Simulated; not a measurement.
# Mg4O6, r2SCAN: a self-consistent calculation at fixed positions

Program: an electronic-structure code (development build), plane waves with its own PAW datasets. The cell is a known structure type with other elements put in, then strained and with its atoms displaced. It was generated, and needn't be a real material.

## Input

Lengths are in Å, energies in eV and positions fractional. Keys for the starting density, mixing and convergence are left out.

```yaml
crystal:
  lattice:
    - [2.438879, 4.206866, -0.001393]
    - [-2.454549, 4.215913, 0.000246]
    - [0.003748, -2.808186, 4.391454]
  atoms:
    - { symbol: Mg, position: [0.364691, 0.344338, 0.080623] }
    - { symbol: Mg, position: [0.130411, 0.15396, 0.438688] }
    - { symbol: Mg, position: [0.663136, 0.627566, 0.940688] }
    - { symbol: Mg, position: [0.847606, 0.911956, 0.583594] }
    - { symbol: O, position: [0.583052, 0.961587, 0.786494] }
    - { symbol: O, position: [0.251314, 0.58388, 0.757221] }
    - { symbol: O, position: [0.963712, 0.217425, 0.738564] }
    - { symbol: O, position: [0.384525, 0.067221, 0.20183] }
    - { symbol: O, position: [0.733857, 0.417513, 0.233496] }
    - { symbol: O, position: [0.058522, 0.769175, 0.226043] }
kpoints:
  mp_grid: { grid: [5, 5, 4], shift: [0.0, 0.0, 0.0] }
magnetization:
  spin_polarized: false
scf:
  occupations: { method: fermi_dirac }
  lower_state_search: "off"
hamiltonian:
  pseudopotentials: { kind: paw }
  xc: r2scan
basis:
  ecutwfc: 500
```

## Result

- Free energy: -11115.0316 eV per cell, -1111.5032 eV per atom (its zero depends on the PAW datasets)
- Energy extrapolated to zero smearing: -11114.8675 eV per cell
- Valence electrons: 76
- k-points at the start of the run: 51
- Spin: not polarised

Electrons near each atom are the smooth valence density's integral over a sphere (radii in Å: Mg 1.40, O 0.95). The spheres may overlap, only waves up to 11 Å⁻¹ are summed, and the values aren't ionic charges.

| Atom | Electrons |
|---|---|
| Mg 1 | 11.54 |
| Mg 2 | 10.89 |
| Mg 3 | 10.49 |
| Mg 4 | 11.19 |
| O 5 | 5.65 |
| O 6 | 5.62 |
| O 7 | 5.87 |
| O 8 | 5.71 |
| O 9 | 5.71 |
| O 10 | 5.69 |

Long-wave Fourier components of the smooth valence density, as its integral over the cell times exp(-iG·r), in electrons:

| h k l | d, Å | Re | Im |
|---|---|---|---|
| 0 0 1 | 4.391 | 4.17 | 0.19 |
| 0 1 0 | 4.035 | 3.76 | -4.15 |
| 1 0 0 | 4.022 | 1.66 | -0.06 |
| 1 1 -1 | 4.012 | -1.86 | 0.14 |
| 0 1 -1 | 3.563 | -8.81 | -0.03 |
| 1 0 -1 | 3.557 | -9.57 | -1.03 |
| 1 1 0 | 3.548 | -4.69 | 0.05 |
| 0 1 1 | 2.601 | -21.5 | 4.43 |
| 1 0 1 | 2.596 | -24.2 | 1.58 |
| 1 1 -2 | 2.595 | -22.8 | -1.02 |
| 1 -1 0 | 2.447 | 16.3 | 0.38 |
| 1 2 -1 | 2.439 | 13.8 | -0.68 |
| 2 1 -1 | 2.431 | 11.8 | 0.27 |
| 0 1 -2 | 2.237 | 1.44 | 1.31 |

This state isn't known to be the ground state.
